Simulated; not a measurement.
# Al, PBE: a self-consistent calculation at fixed positions

Program: an electronic-structure code (development build), plane waves with its own PAW datasets. The cell matches entry 1502689 of the Crystallography Open Database, at 0.984 times its volume per atom.

## Input

Lengths are in Å, energies in eV and positions fractional. Keys for the starting density, mixing and convergence are left out.

```yaml
crystal:
  lattice:
    - [0.0, 2.005787, 2.005787]
    - [2.005787, 0.0, 2.005787]
    - [2.005787, 2.005787, 0.0]
  atoms:
    - { symbol: Al, position: [0.0, 0.0, 0.0] }
kpoints:
  mp_grid: { grid: [8, 8, 8], shift: [0.0, 0.0, 0.0] }
magnetization:
  spin_polarized: false
scf:
  occupations: { method: gaussian, width: 0.0713 }
  lower_state_search: "off"
hamiltonian:
  pseudopotentials: { kind: paw }
  xc: pbe
basis:
  ecutwfc: 420
```

## Result

- Free energy: -537.4949 eV per cell, -537.4949 eV per atom (its zero depends on the PAW datasets)
- Energy extrapolated to zero smearing: -537.4938 eV per cell
- Valence electrons: 3
- k-points at the start of the run: 29
- Spin: not polarised

Electrons near each atom are the smooth valence density's integral over a sphere (radii in Å: Al 1.40). The spheres may overlap, only waves up to 11 Å⁻¹ are summed, and the values aren't ionic charges.

| Atom | Electrons |
|---|---|
| Al 1 | 2.18 |

Long-wave Fourier components of the smooth valence density, as its integral over the cell times exp(-iG·r), in electrons:

| h k l | d, Å | Re | Im |
|---|---|---|---|
| 0 1 1 | 2.006 | -0.16 | 0.00 |
| 1 0 1 | 2.006 | -0.16 | 0.00 |
| 1 1 0 | 2.006 | -0.16 | 0.00 |
| 0 1 -1 | 1.418 | -0.08 | 0.00 |
| 1 0 -1 | 1.418 | -0.08 | 0.00 |
| 1 1 2 | 1.418 | -0.08 | 0.00 |
| 1 2 1 | 1.418 | -0.08 | 0.00 |
| 1 -1 0 | 1.418 | -0.08 | 0.00 |
| 2 1 1 | 1.418 | -0.08 | 0.00 |
| 0 1 2 | 1.210 | -0.04 | 0.00 |
| 0 2 1 | 1.210 | -0.04 | 0.00 |
| 1 0 2 | 1.210 | -0.04 | 0.00 |
| 1 1 -1 | 1.210 | -0.04 | 0.00 |
| 1 2 0 | 1.210 | -0.04 | 0.00 |

This state isn't known to be the ground state.
